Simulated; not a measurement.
# Nd, r2SCAN: a self-consistent calculation at fixed positions

Program: an electronic-structure code (development build), plane waves with its own PAW datasets. The cell is a known structure type with other elements put in, at an estimated volume. It was generated, and needn't be a real material.

## Input

Lengths are in Å, energies in eV and positions fractional. Keys for the starting density, mixing and convergence are left out.

```yaml
crystal:
  lattice:
    - [-1.858254, 1.858254, 1.858254]
    - [1.858254, -1.858254, 1.858254]
    - [1.858254, 1.858254, -1.858254]
  atoms:
    - { symbol: Nd, position: [0.0, 0.0, 0.0] }
kpoints:
  mp_grid: { grid: [7, 7, 7], shift: [0.5, 0.5, 0.5] }
magnetization:
  spin_polarized: false
scf:
  occupations: { method: fermi_dirac, width: 0.032 }
  lower_state_search: standard
hamiltonian:
  pseudopotentials: { kind: paw }
  xc: r2scan
basis:
  ecutwfc: 500
```

## Result

- Free energy: -7342.2730 eV per cell, -7342.2730 eV per atom (its zero depends on the PAW datasets)
- Energy extrapolated to zero smearing: -7342.2562 eV per cell
- Valence electrons: 14
- k-points at the start of the run: 20
- Spin: not polarised

Electrons near each atom are the smooth valence density's integral over a sphere (radii in Å: Nd 1.40). The spheres may overlap, only waves up to 11 Å⁻¹ are summed, and the values aren't ionic charges.

| Atom | Electrons |
|---|---|
| Nd 1 | 11.78 |

Long-wave Fourier components of the smooth valence density, as its integral over the cell times exp(-iG·r), in electrons:

| h k l | d, Å | Re | Im |
|---|---|---|---|
| 0 0 1 | 2.628 | 5.35 | 0.00 |
| 0 1 0 | 2.628 | 5.35 | 0.00 |
| 0 1 -1 | 2.628 | 5.35 | 0.00 |
| 1 0 0 | 2.628 | 5.35 | 0.00 |
| 1 0 -1 | 2.628 | 5.35 | 0.00 |
| 1 -1 0 | 2.628 | 5.35 | 0.00 |
| 1 1 -1 | 1.858 | 2.58 | 0.00 |
| 1 -1 1 | 1.858 | 2.58 | 0.00 |
| 1 -1 -1 | 1.858 | 2.58 | 0.00 |
| 0 1 1 | 1.517 | 1.06 | 0.00 |
| 0 1 -2 | 1.517 | 1.06 | 0.00 |
| 0 2 -1 | 1.517 | 1.06 | 0.00 |
| 1 0 1 | 1.517 | 1.06 | 0.00 |
| 1 0 -2 | 1.517 | 1.06 | 0.00 |

This state isn't known to be the ground state.
